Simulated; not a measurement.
# Ba2F2Zn2Sb2, a composed functional: a self-consistent calculation at fixed positions

Program: an electronic-structure code (development build), plane waves with its own PAW datasets. The cell is a known structure type with other elements put in, at an estimated volume, with no exact symmetry. It was generated, and needn't be a real material.

## Input

Lengths are in Å, energies in eV and positions fractional. Keys for the starting density, mixing and convergence are left out.

```yaml
crystal:
  lattice:
    - [4.49579396, -0.08847363, -0.034427]
    - [-0.08847363, 4.41918383, 0.05713167]
    - [-0.07585214, 0.12587652, 9.76379519]
  atoms:
    - { symbol: Ba, position: [0.789919, 0.765918, 0.368423] }
    - { symbol: Ba, position: [0.212875, 0.222187, 0.613566] }
    - { symbol: F, position: [0.170917, 0.664663, 0.497695] }
    - { symbol: F, position: [0.727978, 0.253385, 0.54228] }
    - { symbol: Zn, position: [0.228012, 0.677348, 0.988847] }
    - { symbol: Zn, position: [0.695286, 0.271533, 0.968199] }
    - { symbol: Sb, position: [0.317334, 0.360196, 0.162862] }
    - { symbol: Sb, position: [0.732816, 0.711852, 0.850214] }
kpoints:
  mp_grid: { grid: [4, 4, 2], shift: [0.5, 0.5, 0.0] }
magnetization:
  spin_polarized: false
scf:
  occupations: { method: fermi_dirac }
  lower_state_search: "off"
hamiltonian:
  pseudopotentials: { kind: paw }
  xc: { exchange: pbe, correlation: pbe }
basis:
  ecutwfc: 420
```

## Result

- Free energy: -33127.6342 eV per cell, -4140.9543 eV per atom (its zero depends on the PAW datasets)
- Energy extrapolated to zero smearing: -33127.6332 eV per cell
- Valence electrons: 88
- k-points at the start of the run: 16
- Spin: not polarised

Electrons near each atom are the smooth valence density's integral over a sphere (radii in Å: Ba 1.40, F 0.96, Zn 1.40, Sb 1.40). The spheres may overlap, only waves up to 11 Å⁻¹ are summed, and the values aren't ionic charges.

| Atom | Electrons |
|---|---|
| Ba 1 | 7.47 |
| Ba 2 | 7.52 |
| F 3 | 6.80 |
| F 4 | 6.75 |
| Zn 5 | 11.54 |
| Zn 6 | 11.46 |
| Sb 7 | 13.38 |
| Sb 8 | 13.42 |

Long-wave Fourier components of the smooth valence density, as its integral over the cell times exp(-iG·r), in electrons:

| h k l | d, Å | Re | Im |
|---|---|---|---|
| 0 0 1 | 9.761 | 12.4 | 3.38 |
| 0 0 2 | 4.880 | 22.6 | 2.98 |
| 1 0 0 | 4.493 | -3.07 | 1.15 |
| 0 1 0 | 4.415 | -17.6 | 0.49 |
| 1 0 -1 | 4.104 | 4.32 | -1.46 |
| 0 1 1 | 4.062 | -14.2 | 5.83 |
| 1 0 1 | 4.059 | -22.1 | 2.45 |
| 0 1 -1 | 3.985 | -2.69 | -1.38 |
| 1 0 -2 | 3.330 | 26.6 | -3.06 |
| 0 1 2 | 3.316 | -28.8 | 1.28 |
| 1 0 2 | 3.281 | -20.8 | 1.12 |
| 0 0 3 | 3.253 | -7.12 | 13.9 |
| 0 1 -2 | 3.234 | 19.3 | -2.52 |
| 1 -1 0 | 3.213 | -1.14 | -1.08 |

This state isn't known to be the ground state.
